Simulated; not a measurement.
# CBr3In, r2SCAN: a self-consistent calculation at fixed positions

Program: an electronic-structure code (development build), plane waves with its own PAW datasets. The cell is a known structure type with other elements put in, at an estimated volume. It was generated, and needn't be a real material.

## Input

Lengths are in Å, energies in eV and positions fractional. Keys for the starting density, mixing and convergence are left out.

```yaml
crystal:
  lattice:
    - [5.122919, 0.0, 0.0]
    - [0.0, 5.122919, 0.0]
    - [0.0, 0.0, 5.122919]
  atoms:
    - { symbol: C, position: [0.5, 0.5, 0.5] }
    - { symbol: Br, position: [0.5, 0.5, 0.0] }
    - { symbol: Br, position: [0.0, 0.5, 0.5] }
    - { symbol: Br, position: [0.5, 0.0, 0.5] }
    - { symbol: In, position: [0.0, 0.0, 0.0] }
kpoints:
  mp_grid: { grid: [4, 4, 4], shift: [0.5, 0.5, 0.5] }
magnetization:
  spin_polarized: false
scf:
  occupations: { method: cold, width: 0.0291 }
  lower_state_search: "off"
hamiltonian:
  pseudopotentials: { kind: paw }
  xc: r2scan
basis:
  ecutwfc: 500
```

## Result

- Free energy: -14238.9329 eV per cell, -2847.7866 eV per atom (its zero depends on the PAW datasets)
- Energy extrapolated to zero smearing: -14238.9329 eV per cell
- Valence electrons: 38
- k-points at the start of the run: 4
- Spin: not polarised

Electrons near each atom are the smooth valence density's integral over a sphere (radii in Å: C 1.06, Br 1.40, In 1.40). The spheres may overlap, only waves up to 11 Å⁻¹ are summed, and the values aren't ionic charges.

| Atom | Electrons |
|---|---|
| C 1 | 2.93 |
| Br 2 | 5.96 |
| Br 3 | 5.96 |
| Br 4 | 5.96 |
| In 5 | 11.16 |

Long-wave Fourier components of the smooth valence density, as its integral over the cell times exp(-iG·r), in electrons:

| h k l | d, Å | Re | Im |
|---|---|---|---|
| 0 0 1 | 5.123 | 2.09 | 0.00 |
| 0 1 0 | 5.123 | 2.09 | 0.00 |
| 1 0 0 | 5.123 | 2.09 | 0.00 |
| 0 1 1 | 3.623 | 7.27 | 0.00 |
| 0 1 -1 | 3.623 | 7.27 | 0.00 |
| 1 0 1 | 3.623 | 7.27 | 0.00 |
| 1 0 -1 | 3.623 | 7.27 | 0.00 |
| 1 1 0 | 3.623 | 7.27 | 0.00 |
| 1 -1 0 | 3.623 | 7.27 | 0.00 |
| 1 1 1 | 2.958 | 13.7 | 0.00 |
| 1 1 -1 | 2.958 | 13.7 | 0.00 |
| 1 -1 1 | 2.958 | 13.7 | 0.00 |
| 1 -1 -1 | 2.958 | 13.7 | 0.00 |
| 0 0 2 | 2.562 | 14.1 | 0.00 |

This state isn't known to be the ground state.
